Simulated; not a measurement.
# IrMn3N, HSE06: a self-consistent calculation at fixed positions

Program: an electronic-structure code (development build), plane waves with its own PAW datasets. The cell is a known structure type with other elements put in, then strained and with its atoms displaced. It was generated, and needn't be a real material.

## Input

Lengths are in Å, energies in eV and positions fractional. Keys for the starting density, mixing and convergence are left out.

```yaml
crystal:
  lattice:
    - [3.936416, 0.00639, 0.088256]
    - [0.00639, 4.060376, 0.020876]
    - [0.088256, 0.020876, 4.049549]
  atoms:
    - { symbol: Ir, position: [0.036971, 0.018456, 0.003319], spin: 1.0 }
    - { symbol: Mn, position: [0.018305, 0.525619, 0.510738], spin: 4.5 }
    - { symbol: Mn, position: [0.527194, 0.004643, 0.482251], spin: 4.5 }
    - { symbol: Mn, position: [0.473147, 0.474735, 0.982932], spin: 4.5 }
    - { symbol: "N", position: [0.467219, 0.557008, 0.457527], spin: 0.0 }
kpoints:
  mp_grid: { grid: [3, 3, 3], shift: [0, 0, 0] }
magnetization:
  spin_polarized: true
scf:
  occupations: { method: fermi_dirac }
hamiltonian:
  pseudopotentials: { kind: paw }
  xc: hse06
basis:
  ecutwfc: 420
```

## Result

The hybrid ran on the mesh above. Its free energy and density were then corrected to a 5×5×5 mesh, by adding the change that a PBE run showed between the two meshes.

- Free energy: -24015.5141 eV per cell, -4803.1028 eV per atom (its zero depends on the PAW datasets)
- Valence electrons: 67
- k-points at the start of the run: 14
- Spin: collinear
- Total spin moment of the cell: about 4.5 μB

Electrons near each atom are the smooth valence density's integral over a sphere (radii in Å: Ir 1.40, Mn 1.40, N 1.02). The spheres may overlap, only waves up to 11 Å⁻¹ are summed, and the values aren't ionic charges. The spin moments are the program's own, from other spheres that don't overlap.

| Atom | Electrons | Spin moment, μB |
|---|---|---|
| Ir 1 | 15.98 | 0.39 |
| Mn 2 | 14.87 | -3.13 |
| Mn 3 | 14.71 | 3.33 |
| Mn 4 | 14.63 | 3.50 |
| N 5 | 5.22 | -0.06 |

Long-wave Fourier components of the smooth valence density, as its integral over the cell times exp(-iG·r), in electrons:

| h k l | d, Å | Re | Im |
|---|---|---|---|
| 0 1 0 | 4.060 | -2.93 | -0.39 |
| 0 0 1 | 4.046 | -3.23 | -0.58 |
| 1 0 0 | 3.933 | -3.40 | -5.06 |
| 1 0 1 | 2.885 | 2.67 | -2.39 |
| 0 1 1 | 2.881 | 2.77 | -7.43 |
| 0 1 -1 | 2.852 | 2.10 | -2.94 |
| 1 1 0 | 2.829 | 2.10 | 4.18 |
| 1 -1 0 | 2.821 | 2.20 | 1.76 |
| 1 0 -1 | 2.760 | 1.93 | -5.02 |
| 1 1 1 | 2.362 | 29.0 | -3.03 |
| 1 -1 1 | 2.341 | 31.4 | -2.45 |
| 1 -1 -1 | 2.288 | 29.7 | -3.45 |
| 1 1 -1 | 2.277 | 28.9 | -3.72 |
| 0 2 0 | 2.030 | 29.4 | -3.25 |

This state isn't known to be the ground state.
